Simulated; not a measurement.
# Y2S2O8, r2SCAN: a self-consistent calculation at fixed positions

Program: an electronic-structure code (development build), plane waves with its own PAW datasets. The cell is a known structure type with other elements put in, then strained and with its atoms displaced. It was generated, and needn't be a real material.

## Input

Lengths are in Å, energies in eV and positions fractional. Keys for the starting density, mixing and convergence are left out.

```yaml
crystal:
  lattice:
    - [-7.116924, -0.024805, -0.041491]
    - [0.00612, -3.650605, 3.254288]
    - [0.030933, 3.582777, 3.178313]
  atoms:
    - { symbol: "Y", position: [0.244595, 0.329301, 0.339413] }
    - { symbol: "Y", position: [0.766773, 0.665842, 0.648497] }
    - { symbol: S, position: [0.756272, 0.15684, 0.159391] }
    - { symbol: S, position: [0.257903, 0.837369, 0.848505] }
    - { symbol: O, position: [0.749606, 0.834046, 0.184797] }
    - { symbol: O, position: [0.762396, 0.193107, 0.856365] }
    - { symbol: O, position: [0.247639, 0.145292, 0.825842] }
    - { symbol: O, position: [0.262171, 0.803749, 0.120943] }
    - { symbol: O, position: [0.916293, 0.292664, 0.293932] }
    - { symbol: O, position: [0.590238, 0.330186, 0.307222] }
    - { symbol: O, position: [0.42895, 0.713548, 0.704361] }
    - { symbol: O, position: [0.073278, 0.719545, 0.69762] }
kpoints:
  mp_grid: { grid: [3, 4, 4], shift: [0.5, 0.0, 0.0] }
magnetization:
  spin_polarized: false
scf:
  occupations: { method: fermi_dirac }
  lower_state_search: "off"
hamiltonian:
  pseudopotentials: { kind: paw }
  xc: r2scan
basis:
  ecutwfc: 500
```

## Result

- Free energy: -14080.8031 eV per cell, -1173.4003 eV per atom (its zero depends on the PAW datasets)
- Energy extrapolated to zero smearing: -14080.6727 eV per cell
- Valence electrons: 82
- k-points at the start of the run: 26
- Spin: not polarised

Electrons near each atom are the smooth valence density's integral over a sphere (radii in Å: Y 1.40, S 1.32, O 0.95). The spheres may overlap, only waves up to 11 Å⁻¹ are summed, and the values aren't ionic charges.

| Atom | Electrons |
|---|---|
| Y 1 | 8.80 |
| Y 2 | 8.78 |
| S 3 | 9.50 |
| S 4 | 10.29 |
| O 5 | 5.81 |
| O 6 | 5.95 |
| O 7 | 5.92 |
| O 8 | 6.19 |
| O 9 | 6.08 |
| O 10 | 5.85 |
| O 11 | 5.94 |
| O 12 | 5.90 |

Long-wave Fourier components of the smooth valence density, as its integral over the cell times exp(-iG·r), in electrons:

| h k l | d, Å | Re | Im |
|---|---|---|---|
| 1 0 0 | 7.116 | 1.36 | 0.93 |
| 0 1 0 | 4.857 | 0.01 | 0.95 |
| 0 0 1 | 4.756 | 0.92 | -0.13 |
| 1 -1 0 | 4.019 | -3.51 | -0.48 |
| 1 1 0 | 4.004 | 4.72 | -2.66 |
| 1 0 -1 | 3.979 | -5.77 | -2.18 |
| 1 0 1 | 3.930 | 4.91 | -1.14 |
| 0 1 -1 | 3.616 | 28.3 | -1.91 |
| 2 0 0 | 3.558 | -26.7 | 2.40 |
| 1 1 -1 | 3.233 | 2.01 | -1.15 |
| 0 1 1 | 3.216 | -4.30 | 2.21 |
| 1 -1 1 | 3.215 | -0.47 | -0.05 |
| 1 -1 -1 | 2.943 | -14.0 | 2.36 |
| 1 1 1 | 2.918 | 11.9 | -0.91 |

This state isn't known to be the ground state.
